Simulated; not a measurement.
# Rh4Te8, a composed functional: a self-consistent calculation at fixed positions

Program: an electronic-structure code (development build), plane waves with its own PAW datasets. The cell is a slab in vacuum. It was generated, and needn't be a real material.

## Input

Lengths are in Å, energies in eV and positions fractional. Keys for the starting density, mixing and convergence are left out.

```yaml
crystal:
  lattice:
    - [6.577541, 0.0, 0.0]
    - [0.159706, -6.456292, 0.0]
    - [0.0, 0.0, 22.6605137]
  atoms:
    - { symbol: Rh, position: [0.001172, 0.001102, 0.37518397] }
    - { symbol: Rh, position: [0.492002, 0.99478, 0.51897675] }
    - { symbol: Rh, position: [0.991306, 0.497645, 0.52057352] }
    - { symbol: Rh, position: [0.492681, 0.496436, 0.37510182] }
    - { symbol: Te, position: [0.360671, 0.361913, 0.4795343] }
    - { symbol: Te, position: [0.858983, 0.632188, 0.41710483] }
    - { symbol: Te, position: [0.616683, 0.133199, 0.62489818] }
    - { symbol: Te, position: [0.137601, 0.854393, 0.56145652] }
    - { symbol: Te, position: [0.625041, 0.619956, 0.56389165] }
    - { symbol: Te, position: [0.126743, 0.347538, 0.62401361] }
    - { symbol: Te, position: [0.368085, 0.850462, 0.41914095] }
    - { symbol: Te, position: [0.855719, 0.139585, 0.48074159] }
kpoints:
  mp_grid: { grid: [3, 3, 1], shift: [0.5, 0.0, 0.0] }
magnetization:
  spin_polarized: false
scf:
  occupations: { method: gaussian, width: 0.043 }
  lower_state_search: "off"
hamiltonian:
  pseudopotentials: { kind: paw }
  xc: { exchange: { rpw86: 0.33, b88: 0.67 }, correlation: pbesol }
efield:
  axis: 3
  dipole_correction: true
  amplitude: -0.207
basis:
  ecutwfc: 420
```

## Result

- Free energy: -81916.4712 eV per cell, -6826.3726 eV per atom (its zero depends on the PAW datasets)
- Energy extrapolated to zero smearing: -81916.4643 eV per cell
- Valence electrons: 196
- k-points at the start of the run: 5
- Spin: not polarised

Electrons near each atom are the smooth valence density's integral over a sphere (radii in Å: Rh 1.40, Te 1.40). The spheres may overlap, only waves up to 11 Å⁻¹ are summed, and the values aren't ionic charges.

| Atom | Electrons |
|---|---|
| Rh 1 | 15.96 |
| Rh 2 | 16.35 |
| Rh 3 | 16.36 |
| Rh 4 | 16.03 |
| Te 5 | 14.07 |
| Te 6 | 14.04 |
| Te 7 | 13.95 |
| Te 8 | 14.01 |
| Te 9 | 14.00 |
| Te 10 | 13.95 |
| Te 11 | 14.09 |
| Te 12 | 14.06 |

Long-wave Fourier components of the smooth valence density, as its integral over the cell times exp(-iG·r), in electrons:

| h k l | d, Å | Re | Im |
|---|---|---|---|
| 0 0 1 | 22.660 | -168 | -4.58 |
| 0 0 2 | 11.330 | 98.9 | 6.18 |
| 0 0 3 | 7.553 | -25.4 | -3.03 |
| 1 0 0 | 6.575 | -2.32 | -1.34 |
| 0 1 0 | 6.456 | -1.60 | -1.11 |
| 1 0 1 | 6.315 | 2.26 | 0.60 |
| 1 0 -1 | 6.315 | 1.66 | 1.55 |
| 0 1 1 | 6.209 | 16.5 | -0.32 |
| 0 1 -1 | 6.209 | -13.4 | -1.91 |
| 1 0 2 | 5.687 | -1.66 | 0.06 |
| 1 0 -2 | 5.687 | -0.49 | -0.92 |
| 0 0 4 | 5.665 | -19.7 | -4.37 |
| 0 1 2 | 5.609 | -20.5 | 3.97 |
| 0 1 -2 | 5.609 | 17.8 | 5.74 |

This state isn't known to be the ground state.
